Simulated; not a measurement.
# In2O6C2H2, LDA: a self-consistent calculation at fixed positions

Program: an electronic-structure code (development build), plane waves with its own PAW datasets. The cell is a known structure type with other elements put in, at an estimated volume. It was generated, and needn't be a real material.

## Input

Lengths are in Å, energies in eV and positions fractional. Keys for the starting density, mixing and convergence are left out.

```yaml
crystal:
  lattice:
    - [-0.259923, 5.415364, 0.0]
    - [6.829589, 2.707682, 0.0]
    - [0.90049, 0.000773, -3.586052]
  atoms:
    - { symbol: In, position: [0.32784, 0.32442, 0.70458] }
    - { symbol: In, position: [0.67216, 0.67558, 0.29542] }
    - { symbol: O, position: [0.80039, 0.37622, 0.9043] }
    - { symbol: O, position: [0.19961, 0.62378, 0.0957] }
    - { symbol: O, position: [0.71836, 0.15088, 0.2702] }
    - { symbol: O, position: [0.28164, 0.84912, 0.7298] }
    - { symbol: O, position: [0.10068, 0.15664, 0.2655] }
    - { symbol: O, position: [0.89932, 0.84336, 0.7345] }
    - { symbol: C, position: [0.8801, 0.232, 0.138] }
    - { symbol: C, position: [0.1199, 0.768, 0.862] }
    - { symbol: H, position: [0.808599, 0.044301, 0.45357] }
    - { symbol: H, position: [0.191401, 0.955699, 0.54643] }
kpoints:
  mp_grid: { grid: [4, 3, 5], shift: [0.0, 0.0, 0.0] }
magnetization:
  spin_polarized: false
scf:
  occupations: { method: tetrahedron }
  lower_state_search: "off"
hamiltonian:
  pseudopotentials: { kind: paw }
  xc: lda
basis:
  ecutwfc: 420
```

## Result

- Free energy: -14758.2438 eV per cell, -1229.8536 eV per atom (its zero depends on the PAW datasets)
- Valence electrons: 72
- k-points at the start of the run: 31
- Spin: not polarised

Electrons near each atom are the smooth valence density's integral over a sphere (radii in Å: In 1.40, O 0.95, C 1.06, H 0.66). The spheres may overlap, only waves up to 11 Å⁻¹ are summed, and the values aren't ionic charges.

| Atom | Electrons |
|---|---|
| In 1 | 11.30 |
| In 2 | 11.30 |
| O 3 | 6.15 |
| O 4 | 6.15 |
| O 5 | 6.26 |
| O 6 | 6.26 |
| O 7 | 6.14 |
| O 8 | 6.14 |
| C 9 | 7.21 |
| C 10 | 7.21 |
| H 11 | 1.28 |
| H 12 | 1.28 |

Long-wave Fourier components of the smooth valence density, as its integral over the cell times exp(-iG·r), in electrons:

| h k l | d, Å | Re | Im |
|---|---|---|---|
| 0 1 0 | 6.743 | -3.11 | 0.00 |
| 1 0 0 | 5.108 | 5.23 | 0.00 |
| 1 1 0 | 4.946 | 5.23 | 0.00 |
| 0 0 1 | 3.586 | 3.05 | 0.00 |
| 0 1 1 | 3.544 | -6.67 | 0.00 |
| 1 -1 0 | 3.541 | 6.11 | 0.00 |
| 1 2 0 | 3.382 | 6.98 | 0.00 |
| 0 2 0 | 3.371 | -19.9 | 0.00 |
| 1 0 -1 | 3.071 | -8.52 | 0.00 |
| 1 1 1 | 3.035 | -5.15 | 0.00 |
| 0 1 -1 | 2.888 | -3.75 | 0.00 |
| 0 2 1 | 2.823 | -32.8 | 0.00 |
| 1 0 1 | 2.816 | 18.0 | 0.00 |
| 1 -1 -1 | 2.802 | -23.3 | 0.00 |

This state isn't known to be the ground state.
